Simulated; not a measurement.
# KAg2PSe4, r2SCAN: a self-consistent calculation at fixed positions

Program: an electronic-structure code (development build), plane waves with its own PAW datasets. The cell is a known structure type with other elements put in, then strained and with its atoms displaced. It was generated, and needn't be a real material.

## Input

Lengths are in Å, energies in eV and positions fractional. Keys for the starting density, mixing and convergence are left out.

```yaml
crystal:
  lattice:
    - [-3.52372, 3.382775, 4.45157]
    - [3.530129, -3.37179, 4.447847]
    - [3.491517, 3.339586, -4.442632]
  atoms:
    - { symbol: K, position: [0.473839, 0.496751, 0.988736] }
    - { symbol: Ag, position: [0.740488, 0.265488, 0.49726] }
    - { symbol: Ag, position: [0.245646, 0.748122, 0.486168] }
    - { symbol: P, position: [0.99814, 0.009465, 0.008847] }
    - { symbol: Se, position: [0.318982, 0.323577, 0.359334] }
    - { symbol: Se, position: [0.666327, 0.048881, 0.997787] }
    - { symbol: Se, position: [0.942615, 0.955942, 0.65585] }
    - { symbol: Se, position: [0.04266, 0.681233, 0.995433] }
kpoints:
  mp_grid: { grid: [4, 3, 4], shift: [0.5, 0.5, 0.0] }
magnetization:
  spin_polarized: false
scf:
  occupations: { method: fermi_dirac }
  lower_state_search: "off"
hamiltonian:
  pseudopotentials: { kind: paw }
  xc: r2scan
basis:
  ecutwfc: 500
```

## Result

- Free energy: -39425.2770 eV per cell, -4928.1596 eV per atom (its zero depends on the PAW datasets)
- Energy extrapolated to zero smearing: -39425.2770 eV per cell
- Valence electrons: 116
- k-points at the start of the run: 24
- Spin: not polarised

Electrons near each atom are the smooth valence density's integral over a sphere (radii in Å: K 1.40, Ag 1.40, P 1.39, Se 1.40). The spheres may overlap, only waves up to 11 Å⁻¹ are summed, and the values aren't ionic charges.

| Atom | Electrons |
|---|---|
| K 1 | 7.83 |
| Ag 2 | 17.99 |
| Ag 3 | 17.97 |
| P 4 | 5.51 |
| Se 5 | 15.26 |
| Se 6 | 15.16 |
| Se 7 | 15.33 |
| Se 8 | 15.21 |

Long-wave Fourier components of the smooth valence density, as its integral over the cell times exp(-iG·r), in electrons:

| h k l | d, Å | Re | Im |
|---|---|---|---|
| 0 1 0 | 5.516 | 9.32 | -0.50 |
| 1 0 -1 | 5.508 | 15.0 | -2.48 |
| 1 0 0 | 5.371 | 9.56 | -0.51 |
| 0 1 -1 | 5.357 | 14.1 | -1.46 |
| 1 -1 0 | 4.878 | -13.6 | -1.27 |
| 0 0 1 | 4.833 | -11.0 | 0.01 |
| 1 1 -1 | 4.450 | -28.1 | 2.24 |
| 1 -1 -1 | 3.511 | 5.30 | -0.58 |
| 1 -1 1 | 3.361 | 4.02 | 3.49 |
| 2 0 -1 | 3.289 | 37.3 | -36.4 |
| 0 2 -1 | 3.286 | 32.3 | -42.0 |
| 1 1 0 | 3.278 | 31.8 | 39.3 |
| 1 1 -2 | 3.269 | 30.8 | 31.5 |
| 1 -2 0 | 2.948 | -9.10 | 21.8 |

This state isn't known to be the ground state.
